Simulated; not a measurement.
# Tm4Si4Al2, PBE: a self-consistent calculation at fixed positions

Program: an electronic-structure code (development build), plane waves with its own PAW datasets. The cell is a slab in vacuum. It was generated, and needn't be a real material.

## Input

Lengths are in Å, energies in eV and positions fractional. Keys for the starting density, mixing and convergence are left out.

```yaml
crystal:
  lattice:
    - [5.319038, 0.0, 0.0]
    - [1.116553, 5.561568, 0.0]
    - [0.0, 0.0, 21.857347]
  atoms:
    - { symbol: Tm, position: [0.857227, 0.577922, 0.058863], spin: 2.0 }
    - { symbol: Tm, position: [0.204783, 0.290279, 0.211118], spin: 2.0 }
    - { symbol: Tm, position: [0.435166, 0.150708, 0.047698], spin: 2.0 }
    - { symbol: Tm, position: [0.760908, 0.855477, 0.197914], spin: 2.0 }
    - { symbol: Si, position: [0.944345, 0.101485, 0.090949] }
    - { symbol: Si, position: [0.299073, 0.778743, 0.24145] }
    - { symbol: Si, position: [0.323474, 0.664182, 0.017873] }
    - { symbol: Si, position: [0.680327, 0.388284, 0.160648] }
    - { symbol: Al, position: [0.310601, 0.698498, 0.133936] }
    - { symbol: Al, position: [0.645653, 0.434275, 0.276327] }
kpoints:
  mp_grid: { grid: [4, 3, 1], shift: [0.0, 0.5, 0.0] }
magnetization:
  spin_polarized: true
scf:
  occupations: { method: gaussian, width: 0.1002 }
hamiltonian:
  pseudopotentials: { kind: paw }
  xc: pbe
basis:
  ecutwfc: 420
```

## Result

- Free energy: -55264.6924 eV per cell, -5526.4692 eV per atom (its zero depends on the PAW datasets)
- Energy extrapolated to zero smearing: -55264.5693 eV per cell
- Valence electrons: 114
- k-points at the start of the run: 7
- Spin: collinear
- Total spin moment of the cell: about 6.7 μB

Electrons near each atom are the smooth valence density's integral over a sphere (radii in Å: Tm 1.40, Si 1.40, Al 1.40). The spheres may overlap, only waves up to 11 Å⁻¹ are summed, and the values aren't ionic charges. The spin moments are the program's own, from other spheres that don't overlap.

| Atom | Electrons | Spin moment, μB |
|---|---|---|
| Tm 1 | 20.95 | 1.49 |
| Tm 2 | 20.88 | 1.45 |
| Tm 3 | 20.85 | 1.42 |
| Tm 4 | 20.92 | 1.47 |
| Si 5 | 3.40 | 0.03 |
| Si 6 | 3.38 | 0.01 |
| Si 7 | 3.21 | 0.09 |
| Si 8 | 3.59 | 0.02 |
| Al 9 | 2.34 | 0.01 |
| Al 10 | 1.97 | 0.06 |

Long-wave Fourier components of the smooth valence density, as its integral over the cell times exp(-iG·r), in electrons:

| h k l | d, Å | Re | Im |
|---|---|---|---|
| 0 0 1 | 21.857 | 66.7 | -73.4 |
| 0 0 2 | 10.929 | -5.44 | -61.0 |
| 0 0 3 | 7.286 | -11.3 | -8.97 |
| 0 1 0 | 5.562 | -1.90 | -7.51 |
| 0 0 4 | 5.464 | 26.5 | -3.94 |
| 0 1 1 | 5.390 | -7.42 | -6.26 |
| 0 1 -1 | 5.390 | 0.59 | -3.26 |
| 1 0 0 | 5.215 | -1.21 | 6.39 |
| 1 0 1 | 5.073 | -0.59 | 3.15 |
| 1 0 -1 | 5.073 | -7.33 | 10.5 |
| 0 1 2 | 4.957 | -9.69 | -1.20 |
| 0 1 -2 | 4.957 | -4.45 | -2.07 |
| 1 0 2 | 4.707 | -0.31 | 2.44 |
| 1 0 -2 | 4.707 | -18.4 | 6.36 |

This state isn't known to be the ground state. An open f shell has many self-consistent states, and a run often ends in a higher one.
